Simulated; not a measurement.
# Cl6Se2V2, a composed functional: a self-consistent calculation at fixed positions

Program: an electronic-structure code (development build), plane waves with its own PAW datasets. The cell is a known structure type with other elements put in, at an estimated volume. It was generated, and needn't be a real material.

## Input

Lengths are in Å, energies in eV and positions fractional. Keys for the starting density, mixing and convergence are left out.

```yaml
crystal:
  lattice:
    - [3.439, 5.956518, 0.0]
    - [-3.439, 5.956518, 0.0]
    - [0.0, 0.0, 5.731507]
  atoms:
    - { symbol: Cl, position: [0.159, 0.159, 0.25] }
    - { symbol: Cl, position: [0.841, 0.318, 0.75] }
    - { symbol: Cl, position: [0.682, 0.159, 0.25] }
    - { symbol: Cl, position: [0.841, 0.841, 0.75] }
    - { symbol: Cl, position: [0.159, 0.682, 0.25] }
    - { symbol: Cl, position: [0.318, 0.841, 0.75] }
    - { symbol: Se, position: [0.3333, 0.3334, 0.75] }
    - { symbol: Se, position: [0.6666, 0.6667, 0.25] }
    - { symbol: V, position: [0.0, 0.0, 0.0] }
    - { symbol: V, position: [0.0, 0.0, 0.5] }
kpoints:
  mp_grid: { grid: [3, 3, 3], shift: [0.0, 0.0, 0.0] }
magnetization:
  spin_polarized: false
scf:
  occupations: { method: gaussian, width: 0.0917 }
  lower_state_search: "off"
hamiltonian:
  pseudopotentials: { kind: paw }
  xc: { exchange: slater, correlation: lda }
basis:
  ecutwfc: 420
```

## Result

- Free energy: -22755.3381 eV per cell, -2275.5338 eV per atom (its zero depends on the PAW datasets)
- Energy extrapolated to zero smearing: -22755.2864 eV per cell
- Valence electrons: 100
- k-points at the start of the run: 8
- Spin: not polarised

Electrons near each atom are the smooth valence density's integral over a sphere (radii in Å: Cl 1.28, Se 1.40, V 1.40). The spheres may overlap, only waves up to 11 Å⁻¹ are summed, and the values aren't ionic charges.

| Atom | Electrons |
|---|---|
| Cl 1 | 6.16 |
| Cl 2 | 6.16 |
| Cl 3 | 6.16 |
| Cl 4 | 6.16 |
| Cl 5 | 6.16 |
| Cl 6 | 6.16 |
| Se 7 | 14.53 |
| Se 8 | 14.53 |
| V 9 | 12.33 |
| V 10 | 12.33 |

Long-wave Fourier components of the smooth valence density, as its integral over the cell times exp(-iG·r), in electrons:

| h k l | d, Å | Re | Im |
|---|---|---|---|
| 0 1 0 | 5.957 | 16.0 | 0.00 |
| 1 0 0 | 5.957 | 16.0 | 0.00 |
| 1 1 0 | 5.957 | 16.0 | 0.00 |
| 0 1 1 | 4.130 | 14.8 | -0.01 |
| 0 1 -1 | 4.130 | -14.8 | 0.01 |
| 1 0 1 | 4.130 | 14.8 | 0.01 |
| 1 0 -1 | 4.130 | -14.8 | -0.01 |
| 1 1 1 | 4.130 | -14.8 | 0.00 |
| 1 1 -1 | 4.130 | 14.8 | 0.00 |
| 1 -1 0 | 3.439 | 33.5 | 0.01 |
| 1 2 0 | 3.439 | 33.5 | -0.01 |
| 2 1 0 | 3.439 | 33.5 | 0.01 |
| 0 2 0 | 2.978 | -4.29 | 0.01 |
| 2 0 0 | 2.978 | -4.29 | -0.01 |

This state isn't known to be the ground state.
